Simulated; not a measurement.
# Os2LuB2, a composed functional: a self-consistent calculation at fixed positions

Program: an electronic-structure code (development build), plane waves with its own PAW datasets. The cell is a known structure type with other elements put in, at an estimated volume. It was generated, and needn't be a real material.

## Input

Lengths are in Å, energies in eV and positions fractional. Keys for the starting density, mixing and convergence are left out.

```yaml
crystal:
  lattice:
    - [0.0, 3.801273, 0.0]
    - [3.801273, 0.0, 0.0]
    - [1.900637, 1.900637, -4.416718]
  atoms:
    - { symbol: Os, position: [0.75, 0.25, 0.5] }
    - { symbol: Os, position: [0.25, 0.75, 0.5] }
    - { symbol: Lu, position: [0.0, 0.0, 0.0] }
    - { symbol: B, position: [0.375, 0.375, 0.25] }
    - { symbol: B, position: [0.625, 0.625, 0.75] }
kpoints:
  mp_grid: { grid: [3, 3, 3], shift: [0, 0, 0] }
magnetization:
  spin_polarized: false
scf:
  occupations: { method: fermi_dirac }
hamiltonian:
  pseudopotentials: { kind: paw }
  xc:
    exchange: pbe
    correlation: pbe
    exx: [{ coeff: 0.182, omega: 1.031 }, { coeff: 0.115 }]
basis:
  ecutwfc: 420
```

## Result

The hybrid ran on the mesh above. Its free energy and density were then corrected to a 5×5×4 mesh, by adding the change that a PBE run showed between the two meshes.

- Free energy: -37813.3708 eV per cell, -7562.6742 eV per atom (its zero depends on the PAW datasets)
- Valence electrons: 63
- k-points at the start of the run: 6
- Spin: not polarised

Electrons near each atom are the smooth valence density's integral over a sphere (radii in Å: Os 1.40, Lu 1.40, B 1.15). The spheres may overlap, only waves up to 11 Å⁻¹ are summed, and the values aren't ionic charges.

| Atom | Electrons |
|---|---|
| Os 1 | 15.40 |
| Os 2 | 15.40 |
| Lu 3 | 23.07 |
| B 4 | 3.10 |
| B 5 | 3.10 |

Long-wave Fourier components of the smooth valence density, as its integral over the cell times exp(-iG·r), in electrons:

| h k l | d, Å | Re | Im |
|---|---|---|---|
| 0 0 1 | 4.417 | -3.84 | 0.00 |
| 0 1 0 | 3.492 | 16.3 | 0.00 |
| 1 0 0 | 3.492 | 16.3 | 0.00 |
| 1 0 1 | 3.492 | 16.3 | 0.00 |
| 0 1 1 | 3.492 | 16.3 | 0.00 |
| 1 1 1 | 2.688 | 2.30 | 0.00 |
| 1 -1 0 | 2.688 | 2.30 | 0.00 |
| 0 1 2 | 2.328 | 15.6 | 0.00 |
| 0 1 -1 | 2.328 | 15.6 | 0.00 |
| 1 0 2 | 2.328 | 15.6 | 0.00 |
| 1 0 -1 | 2.328 | 15.6 | 0.00 |
| 1 1 0 | 2.296 | 27.1 | 0.00 |
| 1 1 2 | 2.296 | 27.1 | 0.00 |
| 1 -1 1 | 2.296 | 27.1 | 0.00 |

This state isn't known to be the ground state.
